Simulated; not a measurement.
# Sn2Zr6, r2SCAN: a self-consistent calculation at fixed positions

Program: an electronic-structure code (development build), plane waves with its own PAW datasets. The cell is strained, with displaced atoms. It was generated, and needn't be a real material.

## Input

Lengths are in Å, energies in eV and positions fractional. Keys for the starting density, mixing and convergence are left out.

```yaml
crystal:
  lattice:
    - [5.672891, -0.021416, 0.004061]
    - [-0.021416, 5.676257, -0.031384]
    - [0.004061, -0.031384, 5.724263]
  atoms:
    - { symbol: Sn, position: [0.999882, 0.008116, 0.011534] }
    - { symbol: Sn, position: [0.496175, 0.502767, 0.505779] }
    - { symbol: Zr, position: [0.243448, 0.995801, 0.503426] }
    - { symbol: Zr, position: [0.493259, 0.739147, 0.004598] }
    - { symbol: Zr, position: [0.752155, 0.996278, 0.502281] }
    - { symbol: Zr, position: [0.491551, 0.266871, 0.004095] }
    - { symbol: Zr, position: [0.000366, 0.502386, 0.749116] }
    - { symbol: Zr, position: [0.991656, 0.501318, 0.249133] }
kpoints:
  mp_grid: { grid: [3, 3, 3], shift: [0.0, 0.0, 0.5] }
magnetization:
  spin_polarized: false
scf:
  occupations: { method: fermi_dirac, width: 0.0101 }
  lower_state_search: "off"
hamiltonian:
  pseudopotentials: { kind: paw }
  xc: r2scan
basis:
  ecutwfc: 500
```

## Result

- Free energy: -37250.4091 eV per cell, -4656.3011 eV per atom (its zero depends on the PAW datasets)
- Energy extrapolated to zero smearing: -37250.4064 eV per cell
- Valence electrons: 100
- k-points at the start of the run: 14
- Spin: not polarised

Electrons near each atom are the smooth valence density's integral over a sphere (radii in Å: Sn 1.40, Zr 1.40). The spheres may overlap, only waves up to 11 Å⁻¹ are summed, and the values aren't ionic charges.

| Atom | Electrons |
|---|---|
| Sn 1 | 12.39 |
| Sn 2 | 12.42 |
| Zr 3 | 10.04 |
| Zr 4 | 10.06 |
| Zr 5 | 10.03 |
| Zr 6 | 10.06 |
| Zr 7 | 10.02 |
| Zr 8 | 10.03 |

Long-wave Fourier components of the smooth valence density, as its integral over the cell times exp(-iG·r), in electrons:

| h k l | d, Å | Re | Im |
|---|---|---|---|
| 0 0 1 | 5.724 | -0.02 | -0.62 |
| 0 1 0 | 5.676 | -1.69 | 0.35 |
| 1 0 0 | 5.673 | 0.55 | -0.71 |
| 0 1 -1 | 4.053 | 3.12 | -0.28 |
| 1 0 1 | 4.032 | 4.49 | -1.17 |
| 1 -1 0 | 4.028 | 6.35 | 0.46 |
| 1 0 -1 | 4.027 | 3.51 | 0.15 |
| 0 1 1 | 4.008 | 2.96 | -1.84 |
| 1 1 0 | 3.997 | 6.22 | -0.60 |
| 1 -1 1 | 3.308 | 0.62 | -0.17 |
| 1 1 -1 | 3.288 | 1.07 | -0.14 |
| 1 -1 -1 | 3.280 | 1.06 | 0.54 |
| 1 1 1 | 3.267 | 0.25 | -0.83 |
| 0 0 2 | 2.862 | 26.9 | -2.83 |

This state isn't known to be the ground state.
